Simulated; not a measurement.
# Mo6NaSe8, r2SCAN: a self-consistent calculation at fixed positions

Program: an electronic-structure code (development build), plane waves with its own PAW datasets. The cell is a slab in vacuum. It was generated, and needn't be a real material.

## Input

Lengths are in Å, energies in eV and positions fractional. Keys for the starting density, mixing and convergence are left out.

```yaml
crystal:
  lattice:
    - [6.509081, 0.0, 0.0]
    - [0.020021, 6.487417, 0.0]
    - [0.0, 0.0, 22.64851546]
  atoms:
    - { symbol: Mo, position: [0.220953, 0.404562, 0.50212301] }
    - { symbol: Mo, position: [0.560475, 0.222719, 0.4571892] }
    - { symbol: Mo, position: [0.401209, 0.553902, 0.40658456] }
    - { symbol: Mo, position: [0.759796, 0.587563, 0.46323442] }
    - { symbol: Mo, position: [0.432534, 0.759257, 0.50528852] }
    - { symbol: Mo, position: [0.580848, 0.440433, 0.55848707] }
    - { symbol: Na, position: [0.985124, 0.995441, 0.62469946] }
    - { symbol: Se, position: [0.117866, 0.754374, 0.44113437] }
    - { symbol: Se, position: [0.373268, 0.099815, 0.55330594] }
    - { symbol: Se, position: [0.758242, 0.380272, 0.37530054] }
    - { symbol: Se, position: [0.870124, 0.242917, 0.51472487] }
    - { symbol: Se, position: [0.630785, 0.874103, 0.40762246] }
    - { symbol: Se, position: [0.23186, 0.61948, 0.58829614] }
    - { symbol: Se, position: [0.246008, 0.215732, 0.40261347] }
    - { symbol: Se, position: [0.763982, 0.766913, 0.55969879] }
kpoints:
  mp_grid: { grid: [3, 3, 1], shift: [0.0, 0.5, 0.0] }
magnetization:
  spin_polarized: false
scf:
  occupations: { method: fermi_dirac }
  lower_state_search: "off"
hamiltonian:
  pseudopotentials: { kind: paw }
  xc: r2scan
efield:
  axis: 3
  dipole_correction: true
basis:
  ecutwfc: 500
```

## Result

- Free energy: -75125.4748 eV per cell, -5008.3650 eV per atom (its zero depends on the PAW datasets)
- Energy extrapolated to zero smearing: -75125.3490 eV per cell
- Valence electrons: 221
- k-points at the start of the run: 5
- Spin: not polarised

Electrons near each atom are the smooth valence density's integral over a sphere (radii in Å: Mo 1.40, Na 1.40, Se 1.40). The spheres may overlap, only waves up to 11 Å⁻¹ are summed, and the values aren't ionic charges.

| Atom | Electrons |
|---|---|
| Mo 1 | 13.05 |
| Mo 2 | 13.15 |
| Mo 3 | 13.06 |
| Mo 4 | 13.19 |
| Mo 5 | 13.20 |
| Mo 6 | 13.02 |
| Na 7 | 8.27 |
| Se 8 | 15.33 |
| Se 9 | 15.35 |
| Se 10 | 15.23 |
| Se 11 | 15.44 |
| Se 12 | 15.33 |
| Se 13 | 15.32 |
| Se 14 | 15.32 |
| Se 15 | 15.41 |

Long-wave Fourier components of the smooth valence density, as its integral over the cell times exp(-iG·r), in electrons:

| h k l | d, Å | Re | Im |
|---|---|---|---|
| 0 0 1 | 22.648 | -197 | -16.6 |
| 0 0 2 | 11.324 | 134 | 24.0 |
| 0 0 3 | 7.550 | -58.2 | -18.4 |
| 1 0 0 | 6.509 | -27.2 | 0.32 |
| 0 1 0 | 6.487 | -25.9 | 1.63 |
| 1 0 1 | 6.256 | 32.4 | 9.91 |
| 1 0 -1 | 6.256 | 18.8 | -8.77 |
| 0 1 1 | 6.237 | 14.2 | 6.06 |
| 0 1 -1 | 6.237 | 32.5 | -10.6 |
| 0 0 4 | 5.662 | -3.80 | 3.07 |
| 1 0 2 | 5.643 | -29.5 | -14.9 |
| 1 0 -2 | 5.643 | -12.2 | 11.0 |
| 0 1 2 | 5.629 | -4.77 | -8.04 |
| 0 1 -2 | 5.629 | -29.2 | 13.8 |

This state isn't known to be the ground state.
